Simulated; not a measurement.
# Cd2In4Te8, PBE: a self-consistent calculation at fixed positions

Program: an electronic-structure code (development build), plane waves with its own PAW datasets. The cell is a slab in vacuum. It was generated, and needn't be a real material.

## Input

Lengths are in Å, energies in eV and positions fractional. Keys for the starting density, mixing and convergence are left out.

```yaml
crystal:
  lattice:
    - [7.704193, 0.0, 0.0]
    - [3.098095, 6.020599, 0.0]
    - [0.0, 0.0, 26.14227315]
  atoms:
    - { symbol: Cd, position: [0.180934, 0.900022, 0.3926172] }
    - { symbol: Cd, position: [0.539543, 0.707728, 0.5931548] }
    - { symbol: In, position: [0.337796, 0.33706, 0.49146395] }
    - { symbol: In, position: [0.70986, 0.174555, 0.69699953] }
    - { symbol: In, position: [0.686902, 0.638434, 0.43388415] }
    - { symbol: In, position: [0.111203, 0.4169, 0.63452321] }
    - { symbol: Te, position: [0.006983, 0.196627, 0.46412978] }
    - { symbol: Te, position: [0.414771, 0.993964, 0.66520045] }
    - { symbol: Te, position: [0.450336, 0.486717, 0.41066145] }
    - { symbol: Te, position: [0.83795, 0.323368, 0.60430003] }
    - { symbol: Te, position: [0.857866, 0.802399, 0.35622015] }
    - { symbol: Te, position: [0.218391, 0.61833, 0.5728494] }
    - { symbol: Te, position: [0.264276, 0.090671, 0.30300048] }
    - { symbol: Te, position: [0.659511, 0.948864, 0.50271895] }
kpoints:
  mp_grid: { grid: [3, 3, 1], shift: [0.0, 0.0, 0.0] }
magnetization:
  spin_polarized: false
scf:
  occupations: { method: fermi_dirac }
hamiltonian:
  pseudopotentials: { kind: paw }
  xc: pbe
basis:
  ecutwfc: 420
efield:
  axis: 3
  dipole_correction: true
  amplitude: 0.213
```

## Result

- Free energy: -94738.1424 eV per cell, -6767.0102 eV per atom (its zero depends on the PAW datasets)
- Energy extrapolated to zero smearing: -94737.9895 eV per cell
- Valence electrons: 220
- k-points at the start of the run: 5
- Spin: not polarised

Electrons near each atom are the smooth valence density's integral over a sphere (radii in Å: Cd 1.40, In 1.40, Te 1.40). The spheres may overlap, only waves up to 11 Å⁻¹ are summed, and the values aren't ionic charges.

| Atom | Electrons |
|---|---|
| Cd 1 | 18.82 |
| Cd 2 | 18.86 |
| In 3 | 11.51 |
| In 4 | 11.29 |
| In 5 | 11.53 |
| In 6 | 11.60 |
| Te 7 | 14.09 |
| Te 8 | 14.18 |
| Te 9 | 14.27 |
| Te 10 | 14.23 |
| Te 11 | 13.96 |
| Te 12 | 14.26 |
| Te 13 | 13.90 |
| Te 14 | 14.15 |

Long-wave Fourier components of the smooth valence density, as its integral over the cell times exp(-iG·r), in electrons:

| h k l | d, Å | Re | Im |
|---|---|---|---|
| 0 0 1 | 26.142 | -164 | 5.48 |
| 0 0 2 | 13.071 | 47.6 | -4.48 |
| 0 0 3 | 8.714 | 34.9 | -3.96 |
| 1 0 0 | 6.850 | -15.8 | -12.7 |
| 1 0 1 | 6.627 | -4.55 | -8.18 |
| 1 0 -1 | 6.627 | 27.9 | 22.5 |
| 0 0 4 | 6.536 | -45.7 | 14.2 |
| 1 1 0 | 6.119 | -3.92 | -23.3 |
| 1 0 2 | 6.068 | 4.96 | 20.1 |
| 1 0 -2 | 6.068 | -14.7 | -12.4 |
| 0 1 0 | 6.021 | 10.1 | 4.63 |
| 1 1 1 | 5.958 | -1.38 | 11.7 |
| 1 1 -1 | 5.958 | -0.84 | 19.7 |
| 0 1 1 | 5.867 | 19.6 | -23.9 |

This state isn't known to be the ground state.
